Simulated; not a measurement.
# Ni2Sb2Mn2, r2SCANh: a self-consistent calculation at fixed positions

Program: an electronic-structure code (development build), plane waves with its own PAW datasets. The cell is strained, with displaced atoms. It was generated, and needn't be a real material.

## Input

Lengths are in Å, energies in eV and positions fractional. Keys for the starting density, mixing and convergence are left out.

```yaml
crystal:
  lattice:
    - [-6.019686, 2.997472, 2.972706]
    - [3.017235, -0.006173, 2.993664]
    - [3.004327, 2.979704, 0.006736]
  atoms:
    - { symbol: Ni, position: [0.142018, 0.436228, 0.270524] }
    - { symbol: Ni, position: [0.653519, 0.924368, 0.808508] }
    - { symbol: Sb, position: [0.965492, 0.8628, 0.001266] }
    - { symbol: Sb, position: [0.481696, 0.603002, 0.429059] }
    - { symbol: Mn, position: [0.336467, 0.831722, 0.752037] }
    - { symbol: Mn, position: [0.752364, 0.178448, 0.301023] }
kpoints:
  mp_grid: { grid: [2, 3, 3], shift: [0, 0, 0] }
magnetization:
  spin_polarized: false
scf:
  occupations: { method: fermi_dirac }
hamiltonian:
  pseudopotentials: { kind: paw }
  xc: r2scanh
basis:
  ecutwfc: 500
```

## Result

The hybrid ran on the mesh above. Its free energy and density were then corrected to a 3×5×5 mesh, by adding the change that an r2SCAN run showed between the two meshes.

- Free energy: -32485.2230 eV per cell, -5414.2038 eV per atom (its zero depends on the PAW datasets)
- Valence electrons: 96
- k-points at the start of the run: 10
- Spin: not polarised

Electrons near each atom are the smooth valence density's integral over a sphere (radii in Å: Ni 1.38, Sb 1.40, Mn 1.40). The spheres may overlap, only waves up to 11 Å⁻¹ are summed, and the values aren't ionic charges.

| Atom | Electrons |
|---|---|
| Ni 1 | 18.03 |
| Ni 2 | 18.50 |
| Sb 3 | 13.44 |
| Sb 4 | 13.39 |
| Mn 5 | 14.54 |
| Mn 6 | 14.61 |

Long-wave Fourier components of the smooth valence density, as its integral over the cell times exp(-iG·r), in electrons:

| h k l | d, Å | Re | Im |
|---|---|---|---|
| 1 0 0 | 6.913 | -6.17 | 4.05 |
| 1 -1 -1 | 3.626 | -3.56 | -7.95 |
| 0 1 0 | 3.611 | 8.71 | 14.6 |
| 0 0 1 | 3.598 | 0.94 | -4.78 |
| 1 -1 0 | 3.467 | -12.2 | 34.8 |
| 0 1 1 | 3.458 | -10.2 | 38.2 |
| 2 0 0 | 3.457 | -6.05 | -11.0 |
| 1 0 -1 | 3.448 | 16.8 | 23.7 |
| 2 -1 -1 | 3.010 | 10.9 | 5.41 |
| 1 1 0 | 2.987 | 2.10 | 11.6 |
| 1 0 1 | 2.986 | 9.76 | -12.8 |
| 2 -1 0 | 2.758 | 0.77 | -8.30 |
| 2 0 -1 | 2.743 | 10.9 | -0.78 |
| 1 1 1 | 2.742 | 3.28 | 4.86 |

This state isn't known to be the ground state.
